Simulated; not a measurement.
# C3O2H6, r2SCAN: a self-consistent calculation at fixed positions

Program: an electronic-structure code (development build), plane waves with its own PAW datasets. The system is an isolated atom, molecule or cluster in a periodic box.

## Input

Lengths are in Å, energies in eV and positions fractional. Keys for the starting density, mixing and convergence are left out.

```yaml
crystal:
  lattice:
    - [10.292908, 0.0, 0.0]
    - [0.0, 11.231271, 0.0]
    - [0.0, 0.0, 12.317684]
  atoms:
    - { symbol: C, position: [0.480212522, 0.481354916, 0.504005983] }
    - { symbol: C, position: [0.536855912, 0.592529032, 0.478664715] }
    - { symbol: O, position: [0.507827324, 0.636983292, 0.379709143] }
    - { symbol: O, position: [0.396111507, 0.423502686, 0.429969244] }
    - { symbol: C, position: [0.523313734, 0.428245645, 0.621722112] }
    - { symbol: H, position: [0.603888493, 0.613458559, 0.534018043] }
    - { symbol: H, position: [0.540487417, 0.586641006, 0.330998834] }
    - { symbol: H, position: [0.449948593, 0.373905167, 0.389264936] }
    - { symbol: H, position: [0.436398475, 0.365891273, 0.637215377] }
    - { symbol: H, position: [0.59045107, 0.363016708, 0.616217697] }
    - { symbol: H, position: [0.534551628, 0.487104551, 0.669001166] }
kpoints:
  mp_grid: { grid: [1, 1, 1], shift: [0.0, 0.0, 0.0] }
magnetization:
  spin_polarized: false
scf:
  occupations: { method: fermi_dirac }
  lower_state_search: "off"
hamiltonian:
  pseudopotentials: { kind: paw }
  xc: r2scan
basis:
  ecutwfc: 500
```

## Result

- Free energy: -1983.6442 eV per cell, -180.3313 eV per atom (its zero depends on the PAW datasets)
- Energy extrapolated to zero smearing: -1983.6442 eV per cell
- Valence electrons: 30
- k-points at the start of the run: 1
- Spin: not polarised

Electrons near each atom are the smooth valence density's integral over a sphere (radii in Å: C 1.06, O 0.95, H 0.66). The spheres may overlap, only waves up to 11 Å⁻¹ are summed, and the values aren't ionic charges.

| Atom | Electrons |
|---|---|
| C 1 | 4.52 |
| C 2 | 4.91 |
| O 3 | 6.13 |
| O 4 | 6.00 |
| C 5 | 4.77 |
| H 6 | 1.00 |
| H 7 | 1.28 |
| H 8 | 1.15 |
| H 9 | 0.81 |
| H 10 | 0.99 |
| H 11 | 1.18 |

Long-wave Fourier components of the smooth valence density, as its integral over the cell times exp(-iG·r), in electrons:

| h k l | d, Å | Re | Im |
|---|---|---|---|
| 0 0 1 | 12.318 | -24.2 | -3.31 |
| 0 1 0 | 11.231 | -23.9 | 0.78 |
| 1 0 0 | 10.293 | -26.9 | -1.65 |
| 0 1 1 | 8.299 | 23.8 | 1.38 |
| 0 1 -1 | 8.299 | 15.1 | -2.53 |
| 1 0 1 | 7.898 | 19.6 | 4.51 |
| 1 0 -1 | 7.898 | 23.5 | -1.23 |
| 1 1 0 | 7.588 | 18.8 | 0.27 |
| 1 -1 0 | 7.588 | 24.0 | 2.98 |
| 1 1 1 | 6.461 | -17.6 | -0.89 |
| 1 1 -1 | 6.461 | -12.4 | -0.22 |
| 1 -1 1 | 6.461 | -13.6 | -5.45 |
| 1 -1 -1 | 6.461 | -25.7 | 0.18 |
| 0 0 2 | 6.159 | 11.0 | 5.86 |

This state isn't known to be the ground state.
